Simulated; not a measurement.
# Fe2O4, r2SCAN: a self-consistent calculation at fixed positions

Program: an electronic-structure code (development build), plane waves with its own PAW datasets. The cell is a known structure type with other elements put in, at an estimated volume. It was generated, and needn't be a real material.

## Input

Lengths are in Å, energies in eV and positions fractional. Keys for the starting density, mixing and convergence are left out.

```yaml
crystal:
  lattice:
    - [4.61104025, 0.0, 0.0]
    - [0.0, 4.61104025, 0.0]
    - [0.0, 0.0, 3.03107504]
  atoms:
    - { symbol: Fe, position: [0.0, 0.0, 0.0], spin: 4.0 }
    - { symbol: Fe, position: [0.5, 0.5, 0.5], spin: 4.0 }
    - { symbol: O, position: [0.304, 0.304, 0.0] }
    - { symbol: O, position: [0.696, 0.696, 0.0] }
    - { symbol: O, position: [0.804, 0.196, 0.5] }
    - { symbol: O, position: [0.196, 0.804, 0.5] }
kpoints:
  mp_grid: { grid: [4, 4, 6], shift: [0.5, 0.5, 0.5] }
magnetization:
  spin_polarized: true
scf:
  occupations: { method: fermi_dirac, width: 0.0631 }
hamiltonian:
  pseudopotentials: { kind: paw }
  xc: r2scan
basis:
  ecutwfc: 500
```

## Result

- Free energy: -11243.2855 eV per cell, -1873.8809 eV per atom (its zero depends on the PAW datasets)
- Energy extrapolated to zero smearing: -11243.2798 eV per cell
- Valence electrons: 56
- k-points at the start of the run: 9
- Spin: collinear
- Total spin moment of the cell: about 8.0 μB

Electrons near each atom are the smooth valence density's integral over a sphere (radii in Å: Fe 1.40, O 0.95). The spheres may overlap, only waves up to 11 Å⁻¹ are summed, and the values aren't ionic charges. The spin moments are the program's own, from other spheres that don't overlap.

| Atom | Electrons | Spin moment, μB |
|---|---|---|
| Fe 1 | 15.94 | 3.39 |
| Fe 2 | 15.94 | 3.39 |
| O 3 | 5.63 | 0.16 |
| O 4 | 5.63 | 0.16 |
| O 5 | 5.63 | 0.16 |
| O 6 | 5.63 | 0.16 |

Long-wave Fourier components of the smooth valence density, as its integral over the cell times exp(-iG·r), in electrons:

| h k l | d, Å | Re | Im |
|---|---|---|---|
| 1 1 0 | 3.260 | 25.1 | 0.00 |
| 1 -1 0 | 3.260 | 25.1 | 0.00 |
| 0 1 1 | 2.533 | 14.8 | 0.00 |
| 0 1 -1 | 2.533 | 14.8 | 0.00 |
| 1 0 1 | 2.533 | 14.8 | 0.00 |
| 1 0 -1 | 2.533 | 14.8 | 0.00 |
| 0 2 0 | 2.305 | 7.76 | 0.00 |
| 2 0 0 | 2.305 | 7.76 | 0.00 |
| 1 1 1 | 2.220 | -12.2 | 0.00 |
| 1 1 -1 | 2.220 | -12.2 | 0.00 |
| 1 -1 1 | 2.220 | 12.2 | 0.00 |
| 1 -1 -1 | 2.220 | 12.2 | 0.00 |
| 1 2 0 | 2.062 | 7.41 | 0.00 |
| 1 -2 0 | 2.062 | -7.41 | 0.00 |

This state isn't known to be the ground state.
